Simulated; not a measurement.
# SnPtIr, PBE: a self-consistent calculation at fixed positions

Program: an electronic-structure code (development build), plane waves with its own PAW datasets. The cell is a known structure type with other elements put in, then strained and with its atoms displaced. It was generated, and needn't be a real material.

## Input

Lengths are in Å, energies in eV and positions fractional. Keys for the starting density, mixing and convergence are left out.

```yaml
crystal:
  lattice:
    - [-0.003261, 3.192573, 3.198939]
    - [3.194087, -0.0033, 3.198977]
    - [3.194211, 3.192735, -0.003423]
  atoms:
    - { symbol: Sn, position: [0.007508, 0.008808, 0.973345] }
    - { symbol: Pt, position: [0.243691, 0.26518, 0.26208] }
    - { symbol: Ir, position: [0.46945, 0.471081, 0.527583] }
kpoints:
  mp_grid: { grid: [5, 5, 5], shift: [0.0, 0.0, 0.5] }
magnetization:
  spin_polarized: false
scf:
  occupations: { method: fermi_dirac }
  lower_state_search: "off"
hamiltonian:
  pseudopotentials: { kind: paw }
  xc: pbe
basis:
  ecutwfc: 420
```

## Result

- Free energy: -30481.7358 eV per cell, -10160.5786 eV per atom (its zero depends on the PAW datasets)
- Energy extrapolated to zero smearing: -30481.6746 eV per cell
- Valence electrons: 49
- k-points at the start of the run: 63
- Spin: not polarised

Electrons near each atom are the smooth valence density's integral over a sphere (radii in Å: Sn 1.40, Pt 1.40, Ir 1.40). The spheres may overlap, only waves up to 11 Å⁻¹ are summed, and the values aren't ionic charges.

| Atom | Electrons |
|---|---|
| Sn 1 | 12.19 |
| Pt 2 | 17.05 |
| Ir 3 | 15.73 |

Long-wave Fourier components of the smooth valence density, as its integral over the cell times exp(-iG·r), in electrons:

| h k l | d, Å | Re | Im |
|---|---|---|---|
| 0 0 1 | 3.693 | -3.28 | -9.07 |
| 0 1 0 | 3.693 | -3.35 | -15.3 |
| 1 0 0 | 3.693 | -1.61 | -15.4 |
| 1 1 1 | 3.688 | -0.46 | 10.9 |
| 1 1 0 | 3.201 | 6.85 | 3.67 |
| 0 1 1 | 3.196 | 7.71 | 3.02 |
| 1 0 1 | 3.194 | 7.54 | 1.64 |
| 1 0 -1 | 2.263 | 20.1 | 2.10 |
| 0 1 -1 | 2.262 | 20.2 | 0.93 |
| 1 -1 0 | 2.260 | 20.7 | 1.16 |
| 1 2 1 | 2.260 | 20.1 | 0.92 |
| 2 1 1 | 2.260 | 20.3 | 2.08 |
| 1 1 2 | 2.258 | 20.5 | -0.02 |
| 1 1 -1 | 1.930 | 0.32 | -10.0 |

This state isn't known to be the ground state.
